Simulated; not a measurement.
# Ta4Li4S8, PBE: a self-consistent calculation at fixed positions

Program: an electronic-structure code (development build), plane waves with its own PAW datasets. The cell is a known structure type with other elements put in, then strained and with its atoms displaced. It was generated, and needn't be a real material.

## Input

Lengths are in Å, energies in eV and positions fractional. Keys for the starting density, mixing and convergence are left out.

```yaml
crystal:
  lattice:
    - [3.723088, 5.729361, -0.003071]
    - [-3.167767, 5.732032, -0.037959]
    - [0.131588, 0.218989, 6.256341]
  atoms:
    - { symbol: Ta, position: [0.517429, 0.233344, 0.512184] }
    - { symbol: Ta, position: [0.48053, 0.772245, 0.48465] }
    - { symbol: Li, position: [0.016092, 0.719813, 0.009608] }
    - { symbol: Li, position: [0.963846, 0.282739, 0.978844] }
    - { symbol: Ta, position: [0.918069, 0.811238, 0.505358] }
    - { symbol: Ta, position: [0.082841, 0.191039, 0.52159] }
    - { symbol: S, position: [0.094399, 0.448555, 0.756524] }
    - { symbol: S, position: [0.897596, 0.56717, 0.247721] }
    - { symbol: S, position: [0.661967, 0.881268, 0.784576] }
    - { symbol: S, position: [0.336206, 0.101127, 0.219835] }
    - { symbol: S, position: [0.121039, 0.889584, 0.776367] }
    - { symbol: S, position: [0.870645, 0.12229, 0.230887] }
    - { symbol: S, position: [0.709447, 0.365523, 0.738023] }
    - { symbol: S, position: [0.316649, 0.616185, 0.25252] }
    - { symbol: Li, position: [0.540654, 0.188965, 0.001525] }
    - { symbol: Li, position: [0.469009, 0.806852, 0.984695] }
kpoints:
  mp_grid: { grid: [3, 3, 3], shift: [0.5, 0.0, 0.5] }
magnetization:
  spin_polarized: false
scf:
  occupations: { method: fermi_dirac }
  lower_state_search: "off"
hamiltonian:
  pseudopotentials: { kind: paw }
  xc: pbe
basis:
  ecutwfc: 420
```

## Result

- Free energy: -47777.4333 eV per cell, -2986.0896 eV per atom (its zero depends on the PAW datasets)
- Energy extrapolated to zero smearing: -47777.3313 eV per cell
- Valence electrons: 112
- k-points at the start of the run: 14
- Spin: not polarised

Electrons near each atom are the smooth valence density's integral over a sphere (radii in Å: Ta 1.40, Li 1.40, S 1.32). The spheres may overlap, only waves up to 11 Å⁻¹ are summed, and the values aren't ionic charges.

| Atom | Electrons |
|---|---|
| Ta 1 | 11.14 |
| Ta 2 | 11.18 |
| Li 3 | 3.66 |
| Li 4 | 3.68 |
| Ta 5 | 11.47 |
| Ta 6 | 11.49 |
| S 7 | 5.62 |
| S 8 | 5.53 |
| S 9 | 5.70 |
| S 10 | 5.62 |
| S 11 | 5.58 |
| S 12 | 5.49 |
| S 13 | 5.54 |
| S 14 | 5.46 |
| Li 15 | 3.18 |
| Li 16 | 3.41 |

Long-wave Fourier components of the smooth valence density, as its integral over the cell times exp(-iG·r), in electrons:

| h k l | d, Å | Re | Im |
|---|---|---|---|
| 0 0 1 | 6.256 | -29.7 | 1.92 |
| 1 0 0 | 6.026 | 3.97 | 0.91 |
| 0 1 0 | 5.780 | 10.1 | 0.12 |
| 1 1 0 | 5.728 | -4.14 | -0.63 |
| 1 0 1 | 4.425 | -1.23 | 2.59 |
| 1 1 1 | 4.292 | 0.37 | -0.46 |
| 1 0 -1 | 4.260 | 6.29 | -2.09 |
| 0 1 -1 | 4.256 | -7.06 | -0.14 |
| 0 1 1 | 4.235 | -5.10 | 1.08 |
| 1 1 -1 | 4.161 | 1.48 | 0.39 |
| 1 -1 0 | 3.441 | -0.67 | 0.07 |
| 2 1 0 | 3.408 | -8.52 | 0.31 |
| 1 2 0 | 3.274 | -0.96 | -1.92 |
| 0 0 2 | 3.128 | 12.5 | -1.22 |

This state isn't known to be the ground state.
